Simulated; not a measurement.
# Ni2Cs2Br6, PBE: a self-consistent calculation at fixed positions

Program: an electronic-structure code (development build), plane waves with its own PAW datasets. The cell is a known structure type with other elements put in, then strained and with its atoms displaced. It was generated, and needn't be a real material.

## Input

Lengths are in Å, energies in eV and positions fractional. Keys for the starting density, mixing and convergence are left out.

```yaml
crystal:
  lattice:
    - [3.613815, 6.258298, 0.003386]
    - [-3.591116, 6.245193, 0.002831]
    - [0.000474, 0.003066, 6.157625]
  atoms:
    - { symbol: Ni, position: [0.999639, 0.984801, 0.001712] }
    - { symbol: Ni, position: [0.98915, 0.019208, 0.507933] }
    - { symbol: Cs, position: [0.333039, 0.326374, 0.755547] }
    - { symbol: Cs, position: [0.669245, 0.67304, 0.243014] }
    - { symbol: Br, position: [0.147531, 0.674849, 0.259475] }
    - { symbol: Br, position: [0.309779, 0.847249, 0.746254] }
    - { symbol: Br, position: [0.16644, 0.147153, 0.25088] }
    - { symbol: Br, position: [0.846129, 0.303646, 0.75492] }
    - { symbol: Br, position: [0.677336, 0.162068, 0.256664] }
    - { symbol: Br, position: [0.839955, 0.836368, 0.747365] }
kpoints:
  mp_grid: { grid: [3, 3, 3], shift: [0.0, 0.5, 0.5] }
magnetization:
  spin_polarized: false
scf:
  occupations: { method: fermi_dirac }
  lower_state_search: "off"
hamiltonian:
  pseudopotentials: { kind: paw }
  xc: pbe
basis:
  ecutwfc: 420
```

## Result

- Free energy: -39728.4853 eV per cell, -3972.8485 eV per atom (its zero depends on the PAW datasets)
- Energy extrapolated to zero smearing: -39728.2966 eV per cell
- Valence electrons: 96
- k-points at the start of the run: 14
- Spin: not polarised

Electrons near each atom are the smooth valence density's integral over a sphere (radii in Å: Ni 1.38, Cs 1.40, Br 1.40). The spheres may overlap, only waves up to 11 Å⁻¹ are summed, and the values aren't ionic charges.

| Atom | Electrons |
|---|---|
| Ni 1 | 17.45 |
| Ni 2 | 17.55 |
| Cs 3 | 6.70 |
| Cs 4 | 6.70 |
| Br 5 | 6.11 |
| Br 6 | 6.13 |
| Br 7 | 6.12 |
| Br 8 | 6.17 |
| Br 9 | 6.12 |
| Br 10 | 6.13 |

Long-wave Fourier components of the smooth valence density, as the integral over the cell of the density times exp(-iG·r), in electrons:

| h k l | d, Å | Re | Im |
|---|---|---|---|
| 1 0 0 | 6.253 | 34.6 | 1.02 |
| 1 1 0 | 6.252 | 33.2 | 1.25 |
| 0 1 0 | 6.233 | 35.1 | -0.57 |
| 0 0 1 | 6.158 | -0.12 | 0.63 |
| 1 1 1 | 4.389 | -1.75 | 2.98 |
| 1 0 1 | 4.389 | 1.81 | 0.13 |
| 1 0 -1 | 4.386 | -2.11 | -1.64 |
| 1 1 -1 | 4.385 | 0.93 | 0.65 |
| 0 1 1 | 4.381 | 2.06 | 4.08 |
| 0 1 -1 | 4.380 | -2.59 | 2.01 |
| 2 1 0 | 3.613 | 29.6 | 1.91 |
| 1 -1 0 | 3.602 | 29.5 | 0.62 |
| 1 2 0 | 3.602 | 29.3 | -1.68 |
| 2 0 0 | 3.126 | 15.2 | 1.68 |

This state isn't known to be the ground state. Spin polarisation was switched off, and a magnetic state may lie much lower.
